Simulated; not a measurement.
# Lu4Si4Mn4, r2SCAN: a self-consistent calculation at fixed positions

Program: an electronic-structure code (development build), plane waves with its own PAW datasets. The cell is a slab in vacuum. It was generated, and needn't be a real material.

## Input

Lengths are in Å, energies in eV and positions fractional. Keys for the starting density, mixing and convergence are left out.

```yaml
crystal:
  lattice:
    - [6.925755, 0.0, 0.0]
    - [0.479246, -7.919738, 0.0]
    - [0.0, 0.0, 14.883008]
  atoms:
    - { symbol: Lu, position: [0.02987, 0.668342, 0.056321] }
    - { symbol: Lu, position: [0.485292, 0.212565, 0.211138] }
    - { symbol: Lu, position: [0.55305, 0.811537, 0.076857] }
    - { symbol: Lu, position: [0.995174, 0.342611, 0.219674] }
    - { symbol: Si, position: [0.236862, 0.377029, 0.078587] }
    - { symbol: Si, position: [0.228217, 0.878327, 0.2132] }
    - { symbol: Si, position: [0.771795, 0.144511, 0.067237] }
    - { symbol: Si, position: [0.715332, 0.615709, 0.210346] }
    - { symbol: Mn, position: [0.145134, 0.067749, 0.076734] }
    - { symbol: Mn, position: [0.342582, 0.552361, 0.210914] }
    - { symbol: Mn, position: [0.591131, 0.436191, 0.062973] }
    - { symbol: Mn, position: [0.792826, 0.956227, 0.201532] }
kpoints:
  mp_grid: { grid: [3, 3, 1], shift: [0.5, 0.0, 0.0] }
magnetization:
  spin_polarized: false
scf:
  occupations: { method: gaussian, width: 0.015 }
  lower_state_search: "off"
hamiltonian:
  pseudopotentials: { kind: paw }
  xc: r2scan
basis:
  ecutwfc: 500
```

## Result

- Free energy: -77132.0933 eV per cell, -6427.6744 eV per atom (its zero depends on the PAW datasets)
- Energy extrapolated to zero smearing: -77132.0917 eV per cell
- Valence electrons: 176
- k-points at the start of the run: 5
- Spin: not polarised

Electrons near each atom are the smooth valence density's integral over a sphere (radii in Å: Lu 1.40, Si 1.40, Mn 1.40). The spheres may overlap, only waves up to 11 Å⁻¹ are summed, and the values aren't ionic charges.

| Atom | Electrons |
|---|---|
| Lu 1 | 22.69 |
| Lu 2 | 22.82 |
| Lu 3 | 22.83 |
| Lu 4 | 22.78 |
| Si 5 | 3.43 |
| Si 6 | 2.98 |
| Si 7 | 3.15 |
| Si 8 | 3.16 |
| Mn 9 | 14.15 |
| Mn 10 | 14.27 |
| Mn 11 | 14.19 |
| Mn 12 | 14.20 |

Long-wave Fourier components of the smooth valence density, as the integral over the cell of the density times exp(-iG·r), in electrons:

| h k l | d, Å | Re | Im |
|---|---|---|---|
| 0 0 1 | 14.883 | 98.5 | -119 |
| 0 1 0 | 7.920 | -10.4 | -3.68 |
| 0 0 2 | 7.441 | -19.1 | -98.2 |
| 0 1 1 | 6.992 | -22.1 | 23.5 |
| 0 1 -1 | 6.992 | 14.0 | 10.5 |
| 1 0 0 | 6.913 | -5.84 | 0.06 |
| 1 0 1 | 6.270 | -3.00 | 7.02 |
| 1 0 -1 | 6.270 | -2.36 | -5.44 |
| 0 1 2 | 5.423 | 8.67 | 42.0 |
| 0 1 -2 | 5.423 | -4.32 | 41.6 |
| 1 1 0 | 5.371 | -11.9 | 11.6 |
| 1 0 2 | 5.065 | 5.23 | 8.14 |
| 1 0 -2 | 5.065 | 3.36 | -6.44 |
| 1 -1 0 | 5.059 | -0.71 | 8.59 |

This state isn't known to be the ground state. Spin polarisation was switched off, and a magnetic state may lie much lower.
